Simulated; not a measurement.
# Pd2LuSn, PBE: a self-consistent calculation at fixed positions

Program: an electronic-structure code (development build), plane waves with its own PAW datasets. The cell is a known structure type with other elements put in, at an estimated volume. It was generated, and needn't be a real material.

## Input

Lengths are in Å, energies in eV and positions fractional. Keys for the starting density, mixing and convergence are left out.

```yaml
crystal:
  lattice:
    - [0.0, 3.328862, 3.328862]
    - [3.328862, 0.0, 3.328862]
    - [3.328862, 3.328862, 0.0]
  atoms:
    - { symbol: Pd, position: [0.25, 0.25, 0.25] }
    - { symbol: Pd, position: [0.75, 0.75, 0.75] }
    - { symbol: Lu, position: [0.5, 0.5, 0.5] }
    - { symbol: Sn, position: [0.0, 0.0, 0.0] }
kpoints:
  mp_grid: { grid: [5, 5, 5], shift: [0.0, 0.0, 0.0] }
magnetization:
  spin_polarized: false
scf:
  occupations: { method: tetrahedron }
  lower_state_search: "off"
hamiltonian:
  pseudopotentials: { kind: paw }
  xc: pbe
basis:
  ecutwfc: 420
```

## Result

- Free energy: -34705.7212 eV per cell, -8676.4303 eV per atom (its zero depends on the PAW datasets)
- Valence electrons: 75
- k-points at the start of the run: 10
- Spin: not polarised

Electrons near each atom are the smooth valence density's integral over a sphere (radii in Å: Pd 1.40, Lu 1.40, Sn 1.40). The spheres may overlap, only waves up to 11 Å⁻¹ are summed, and the values aren't ionic charges.

| Atom | Electrons |
|---|---|
| Pd 1 | 17.37 |
| Pd 2 | 17.37 |
| Lu 3 | 22.99 |
| Sn 4 | 12.34 |

Long-wave Fourier components of the smooth valence density, as its integral over the cell times exp(-iG·r), in electrons:

| h k l | d, Å | Re | Im |
|---|---|---|---|
| 0 1 0 | 3.844 | -9.65 | 0.00 |
| 1 0 0 | 3.844 | -9.65 | 0.00 |
| 1 1 1 | 3.844 | -9.65 | 0.00 |
| 0 0 1 | 3.844 | -9.65 | 0.00 |
| 0 1 1 | 3.329 | 1.85 | 0.00 |
| 1 0 1 | 3.329 | 1.85 | 0.00 |
| 1 1 0 | 3.329 | 1.85 | 0.00 |
| 1 1 2 | 2.354 | 39.3 | 0.00 |
| 1 2 1 | 2.354 | 39.3 | 0.00 |
| 1 -1 0 | 2.354 | 39.3 | 0.00 |
| 2 1 1 | 2.354 | 39.3 | 0.00 |
| 0 1 -1 | 2.354 | 39.3 | 0.00 |
| 1 0 -1 | 2.354 | 39.3 | 0.00 |
| 0 1 2 | 2.007 | -7.36 | 0.00 |

This state isn't known to be the ground state.
